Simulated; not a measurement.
# Sc2Al2O2C2F, PBE: a self-consistent calculation at fixed positions

Program: an electronic-structure code (development build), plane waves with its own PAW datasets. The cell is a crystal's, with a point defect. It was generated, and needn't be a real material.

## Input

Lengths are in Å, energies in eV and positions fractional. Keys for the starting density, mixing and convergence are left out.

```yaml
crystal:
  lattice:
    - [1.660024, 2.905155, -0.010403]
    - [-1.616418, 2.879979, 0.027487]
    - [-0.131216, -1.898005, 10.497715]
  atoms:
    - { symbol: Sc, position: [0.008402, 0.004202, 0.007848] }
    - { symbol: Sc, position: [0.47952, 0.55139, 0.499174] }
    - { symbol: Al, position: [0.785868, 0.718345, 0.221947] }
    - { symbol: Al, position: [0.257913, 0.235267, 0.773037] }
    - { symbol: O, position: [0.192012, 0.225436, 0.612526] }
    - { symbol: O, position: [0.822666, 0.776506, 0.385627] }
    - { symbol: C, position: [0.624389, 0.593921, 0.851028] }
    - { symbol: C, position: [0.394191, 0.419748, 0.142806] }
    - { symbol: F, position: [0.190145, 0.098284, 0.326369] }
kpoints:
  mp_grid: { grid: [6, 6, 2], shift: [0.0, 0.0, 0.5] }
magnetization:
  spin_polarized: false
scf:
  occupations: { method: fermi_dirac }
  lower_state_search: "off"
hamiltonian:
  pseudopotentials: { kind: paw }
  xc: pbe
basis:
  ecutwfc: 420
```

## Result

- Free energy: -7795.4957 eV per cell, -866.1662 eV per atom (its zero depends on the PAW datasets)
- Energy extrapolated to zero smearing: -7795.4340 eV per cell
- Valence electrons: 55
- k-points at the start of the run: 36
- Spin: not polarised

Electrons near each atom are the smooth valence density's integral over a sphere (radii in Å: Sc 1.40, Al 1.40, O 0.95, C 1.06, F 0.96). The spheres may overlap, only waves up to 11 Å⁻¹ are summed, and the values aren't ionic charges.

| Atom | Electrons |
|---|---|
| Sc 1 | 9.72 |
| Sc 2 | 9.64 |
| Al 3 | 3.42 |
| Al 4 | 3.34 |
| O 5 | 5.80 |
| O 6 | 5.83 |
| C 7 | 3.77 |
| C 8 | 3.86 |
| F 9 | 6.80 |

Long-wave Fourier components of the smooth valence density, as its integral over the cell times exp(-iG·r), in electrons:

| h k l | d, Å | Re | Im |
|---|---|---|---|
| 0 0 1 | 10.501 | -6.44 | -6.62 |
| 0 0 2 | 5.251 | 10.4 | 4.41 |
| 0 0 3 | 3.500 | 4.93 | -0.76 |
| 1 1 -1 | 2.879 | 4.96 | 2.51 |
| 1 0 0 | 2.853 | 2.13 | -6.02 |
| 1 1 0 | 2.848 | 3.91 | -6.57 |
| 1 0 -1 | 2.831 | 7.10 | 5.24 |
| 0 1 0 | 2.826 | 2.00 | -1.15 |
| 0 1 -1 | 2.776 | 4.39 | 3.41 |
| 1 1 -2 | 2.710 | 7.69 | 3.23 |
| 0 1 1 | 2.684 | 7.46 | -4.38 |
| 1 0 1 | 2.681 | 4.96 | 0.65 |
| 1 1 1 | 2.635 | 8.36 | 2.95 |
| 1 0 -2 | 2.628 | 6.40 | -0.04 |

This state isn't known to be the ground state.
